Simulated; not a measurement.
# SmO6Ba2Re, PBE: a self-consistent calculation at fixed positions

Program: an electronic-structure code (development build), plane waves with its own PAW datasets. The cell matches entry 1534221 of the Crystallography Open Database, at 1.019 times its volume per atom.

## Input

Lengths are in Å, energies in eV and positions fractional. Keys for the starting density, mixing and convergence are left out.

```yaml
crystal:
  lattice:
    - [0.0, 4.256231, 4.256231]
    - [4.256231, 0.0, 4.256231]
    - [4.256231, 4.256231, 0.0]
  atoms:
    - { symbol: Sm, position: [0.5, 0.5, 0.5] }
    - { symbol: O, position: [0.75, 0.25, 0.25] }
    - { symbol: O, position: [0.25, 0.75, 0.25] }
    - { symbol: O, position: [0.25, 0.75, 0.75] }
    - { symbol: O, position: [0.75, 0.25, 0.75] }
    - { symbol: O, position: [0.25, 0.25, 0.75] }
    - { symbol: O, position: [0.75, 0.75, 0.25] }
    - { symbol: Ba, position: [0.25, 0.25, 0.25] }
    - { symbol: Ba, position: [0.75, 0.75, 0.75] }
    - { symbol: Re, position: [0.0, 0.0, 0.0] }
kpoints:
  mp_grid: { grid: [4, 4, 4], shift: [0.0, 0.0, 0.0] }
magnetization:
  spin_polarized: false
scf:
  occupations: { method: fermi_dirac }
  lower_state_search: "off"
hamiltonian:
  pseudopotentials: { kind: paw }
  xc: pbe
basis:
  ecutwfc: 420
```

## Result

- Free energy: -34421.3846 eV per cell, -3442.1385 eV per atom (its zero depends on the PAW datasets)
- Energy extrapolated to zero smearing: -34421.0620 eV per cell
- Valence electrons: 87
- k-points at the start of the run: 8
- Spin: not polarised

Electrons near each atom are the smooth valence density's integral over a sphere (radii in Å: Sm 1.40, O 0.95, Ba 1.40, Re 1.40). The spheres may overlap, only waves up to 11 Å⁻¹ are summed, and the values aren't ionic charges.

| Atom | Electrons |
|---|---|
| Sm 1 | 14.35 |
| O 2 | 5.65 |
| O 3 | 5.65 |
| O 4 | 5.65 |
| O 5 | 5.65 |
| O 6 | 5.65 |
| O 7 | 5.65 |
| Ba 8 | 7.35 |
| Ba 9 | 7.35 |
| Re 10 | 13.50 |

Long-wave Fourier components of the smooth valence density, as its integral over the cell times exp(-iG·r), in electrons:

| h k l | d, Å | Re | Im |
|---|---|---|---|
| 0 0 1 | 4.915 | -0.74 | 0.00 |
| 0 1 0 | 4.915 | -0.74 | 0.00 |
| 1 0 0 | 4.915 | -0.74 | 0.00 |
| 1 1 1 | 4.915 | -0.74 | 0.00 |
| 0 1 1 | 4.256 | 21.5 | 0.00 |
| 1 0 1 | 4.256 | 21.5 | 0.00 |
| 1 1 0 | 4.256 | 21.5 | 0.00 |
| 0 1 -1 | 3.010 | 14.6 | 0.00 |
| 1 0 -1 | 3.010 | 14.6 | 0.00 |
| 1 1 2 | 3.010 | 14.6 | 0.00 |
| 1 2 1 | 3.010 | 14.6 | 0.00 |
| 1 -1 0 | 3.010 | 14.6 | 0.00 |
| 2 1 1 | 3.010 | 14.6 | 0.00 |
| 0 1 2 | 2.567 | -0.55 | 0.00 |

This state isn't known to be the ground state.
